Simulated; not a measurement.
# Co3V, PBEsol: a self-consistent calculation at fixed positions

Program: an electronic-structure code (development build), plane waves with its own PAW datasets. The cell is a known structure type with other elements put in, at an estimated volume. It was generated, and needn't be a real material.

## Input

Lengths are in Å, energies in eV and positions fractional. Keys for the starting density, mixing and convergence are left out.

```yaml
crystal:
  lattice:
    - [0.0, 3.594866, 0.0]
    - [3.594866, 0.0, 0.0]
    - [1.797433, 1.797433, -3.665951]
  atoms:
    - { symbol: Co, position: [0.75, 0.25, 0.5], spin: 2.37, spin_axis: [0.01719, 0.50836, 0.86098] }
    - { symbol: Co, position: [0.25, 0.75, 0.5], spin: 2.37, spin_axis: [0.92697, 0.35328, 0.12617] }
    - { symbol: Co, position: [0.5, 0.5, 0.0], spin: 2.37, spin_axis: [0.10013, -0.41778, -0.90301] }
    - { symbol: V, position: [0.0, 0.0, 0.0] }
kpoints:
  mp_grid: { grid: [6, 6, 5], shift: [0.0, 0.0, 0.0] }
magnetization:
  noncollinear: true
  spin_orbit: false
scf:
  occupations: { method: gaussian, width: 0.1991 }
hamiltonian:
  pseudopotentials: { kind: paw }
  xc: pbesol
basis:
  ecutwfc: 420
```

## Result

The moments were held by a constraint that the input above leaves out: spin_locking {"lock_directions": true}.

- Free energy: -18164.4100 eV per cell, -4541.1025 eV per atom (its zero depends on the PAW datasets)
- Energy extrapolated to zero smearing: -18164.3423 eV per cell
- Valence electrons: 64
- k-points at the start of the run: 93
- Spin: spinor wavefunctions, with every site's spin moment under 0.01 μB

Electrons near each atom are the smooth valence density's integral over a sphere (radii in Å: Co 1.39, V 1.40). The spheres may overlap, only waves up to 11 Å⁻¹ are summed, and the values aren't ionic charges.

| Atom | Electrons |
|---|---|
| Co 1 | 16.92 |
| Co 2 | 16.92 |
| Co 3 | 16.94 |
| V 4 | 12.46 |

Long-wave Fourier components of the smooth valence density, as its integral over the cell times exp(-iG·r), in electrons:

| h k l | d, Å | Re | Im |
|---|---|---|---|
| 0 0 1 | 3.666 | -4.35 | 0.00 |
| 0 1 0 | 3.228 | -4.30 | 0.00 |
| 0 1 1 | 3.228 | -4.30 | 0.00 |
| 1 0 0 | 3.228 | -4.30 | 0.00 |
| 1 0 1 | 3.228 | -4.30 | 0.00 |
| 1 1 1 | 2.542 | -4.17 | 0.00 |
| 1 -1 0 | 2.542 | -4.17 | 0.00 |
| 1 1 0 | 2.089 | 35.5 | 0.00 |
| 1 1 2 | 2.089 | 35.5 | 0.00 |
| 1 -1 1 | 2.089 | 35.5 | 0.00 |
| 1 -1 -1 | 2.089 | 35.5 | 0.00 |
| 0 1 2 | 2.021 | -3.92 | 0.00 |
| 0 1 -1 | 2.021 | -3.92 | 0.00 |
| 1 0 2 | 2.021 | -3.92 | 0.00 |
